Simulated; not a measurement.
# F7NBa2Cu2, a composed functional: a self-consistent calculation at fixed positions

Program: an electronic-structure code (development build), plane waves with its own PAW datasets. The cell is a crystal's, with a point defect. It was generated, and needn't be a real material.

## Input

Lengths are in Å, energies in eV and positions fractional. Keys for the starting density, mixing and convergence are left out.

```yaml
crystal:
  lattice:
    - [4.514495, 0.000114, 0.000115]
    - [2.25707, -7.04525, 0.002534]
    - [-0.000142, 0.001968, -5.599317]
  atoms:
    - { symbol: F, position: [0.93836, 0.096997, 0.94801] }
    - { symbol: F, position: [0.047447, 0.883604, 0.469868] }
    - { symbol: F, position: [0.48249, 0.030195, 0.645634] }
    - { symbol: F, position: [0.485211, 0.987607, 0.179253] }
    - { symbol: F, position: [0.336181, 0.434966, 0.758576] }
    - { symbol: F, position: [0.676017, 0.605422, 0.264379] }
    - { symbol: "N", position: [0.323604, 0.329266, 0.253387] }
    - { symbol: F, position: [0.711918, 0.62849, 0.771639] }
    - { symbol: Ba, position: [0.131492, 0.739309, 0.00236] }
    - { symbol: Ba, position: [0.88303, 0.259841, 0.472367] }
    - { symbol: Cu, position: [0.442395, 0.178394, 0.96541] }
    - { symbol: Cu, position: [0.570293, 0.796457, 0.505288] }
kpoints:
  mp_grid: { grid: [4, 3, 3], shift: [0.0, 0.0, 0.0] }
magnetization:
  spin_polarized: false
scf:
  occupations: { method: gaussian, width: 0.0375 }
  lower_state_search: "off"
hamiltonian:
  pseudopotentials: { kind: paw }
  xc: { exchange: rpw86, correlation: vwn5 }
total_charge: -1
basis:
  ecutwfc: 420
```

## Result

- Free energy: -31679.0102 eV per cell, -2639.9175 eV per atom (its zero depends on the PAW datasets)
- Energy extrapolated to zero smearing: -31679.0052 eV per cell
- Valence electrons: 113
- k-points at the start of the run: 19
- Spin: not polarised

Electrons near each atom are the smooth valence density's integral over a sphere (radii in Å: F 0.96, N 1.02, Ba 1.40, Cu 1.40). The spheres may overlap, only waves up to 11 Å⁻¹ are summed, and the values aren't ionic charges.

| Atom | Electrons |
|---|---|
| F 1 | 6.74 |
| F 2 | 6.72 |
| F 3 | 6.78 |
| F 4 | 6.75 |
| F 5 | 6.71 |
| F 6 | 6.74 |
| N 7 | 4.61 |
| F 8 | 6.75 |
| Ba 9 | 7.39 |
| Ba 10 | 7.42 |
| Cu 11 | 18.92 |
| Cu 12 | 19.03 |

Long-wave Fourier components of the smooth valence density, as its integral over the cell times exp(-iG·r), in electrons:

| h k l | d, Å | Re | Im |
|---|---|---|---|
| 0 1 0 | 7.045 | 17.3 | 3.06 |
| 0 0 1 | 5.599 | -1.23 | 5.10 |
| 0 1 -1 | 4.385 | -2.22 | -23.9 |
| 0 1 1 | 4.382 | 4.09 | -26.6 |
| 1 0 0 | 4.299 | -32.1 | 2.66 |
| 1 1 0 | 4.299 | -22.2 | -2.31 |
| 0 2 0 | 3.523 | -14.1 | -8.58 |
| 1 1 -1 | 3.410 | 7.09 | 24.4 |
| 1 0 1 | 3.410 | 1.87 | -16.5 |
| 1 0 -1 | 3.410 | -1.28 | -10.8 |
| 1 1 1 | 3.409 | -5.54 | 22.7 |
| 1 -1 0 | 3.255 | 8.54 | -3.54 |
| 1 2 0 | 3.255 | 16.4 | 2.56 |
| 0 2 -1 | 2.983 | -2.56 | -30.8 |

This state isn't known to be the ground state.
